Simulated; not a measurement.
# Au2Co6, r2SCAN: a self-consistent calculation at fixed positions

Program: an electronic-structure code (development build), plane waves with its own PAW datasets. The cell is a known structure type with other elements put in, at an estimated volume. It was generated, and needn't be a real material.

## Input

Lengths are in Å, energies in eV and positions fractional. Keys for the starting density, mixing and convergence are left out.

```yaml
crystal:
  lattice:
    - [4.990005, 0.0, 0.0]
    - [0.0, 4.990005, 0.0]
    - [0.0, 0.0, 4.990005]
  atoms:
    - { symbol: Au, position: [0.0, 0.0, 0.0] }
    - { symbol: Au, position: [0.5, 0.5, 0.5] }
    - { symbol: Co, position: [0.25, 0.0, 0.5] }
    - { symbol: Co, position: [0.5, 0.75, 0.0] }
    - { symbol: Co, position: [0.75, 0.0, 0.5] }
    - { symbol: Co, position: [0.5, 0.25, 0.0] }
    - { symbol: Co, position: [0.0, 0.5, 0.75] }
    - { symbol: Co, position: [0.0, 0.5, 0.25] }
kpoints:
  mp_grid: { grid: [4, 4, 4], shift: [0.0, 0.0, 0.0] }
magnetization:
  spin_polarized: false
scf:
  occupations: { method: fermi_dirac }
  lower_state_search: "off"
hamiltonian:
  pseudopotentials: { kind: paw }
  xc: r2scan
basis:
  ecutwfc: 500
```

## Result

- Free energy: -57106.7686 eV per cell, -7138.3461 eV per atom (its zero depends on the PAW datasets)
- Energy extrapolated to zero smearing: -57106.2142 eV per cell
- Valence electrons: 140
- k-points at the start of the run: 10
- Spin: not polarised

Electrons near each atom are the smooth valence density's integral over a sphere (radii in Å: Au 1.40, Co 1.39). The spheres may overlap, only waves up to 11 Å⁻¹ are summed, and the values aren't ionic charges.

| Atom | Electrons |
|---|---|
| Au 1 | 17.73 |
| Au 2 | 17.73 |
| Co 3 | 16.26 |
| Co 4 | 16.26 |
| Co 5 | 16.26 |
| Co 6 | 16.26 |
| Co 7 | 16.26 |
| Co 8 | 16.26 |

Long-wave Fourier components of the smooth valence density, as its integral over the cell times exp(-iG·r), in electrons:

| h k l | d, Å | Re | Im |
|---|---|---|---|
| 0 1 1 | 3.529 | -0.54 | 0.00 |
| 0 1 -1 | 3.529 | -0.54 | 0.00 |
| 1 0 1 | 3.529 | -0.54 | 0.00 |
| 1 0 -1 | 3.529 | -0.54 | 0.00 |
| 1 1 0 | 3.529 | -0.54 | 0.00 |
| 1 -1 0 | 3.529 | -0.54 | 0.00 |
| 0 0 2 | 2.495 | 41.9 | 0.00 |
| 0 2 0 | 2.495 | 41.9 | 0.00 |
| 2 0 0 | 2.495 | 41.9 | 0.00 |
| 0 1 2 | 2.232 | 41.7 | 0.00 |
| 0 1 -2 | 2.232 | 41.7 | 0.00 |
| 0 2 1 | 2.232 | -41.7 | 0.00 |
| 0 2 -1 | 2.232 | -41.7 | 0.00 |
| 1 0 2 | 2.232 | -41.7 | 0.00 |

This state isn't known to be the ground state.
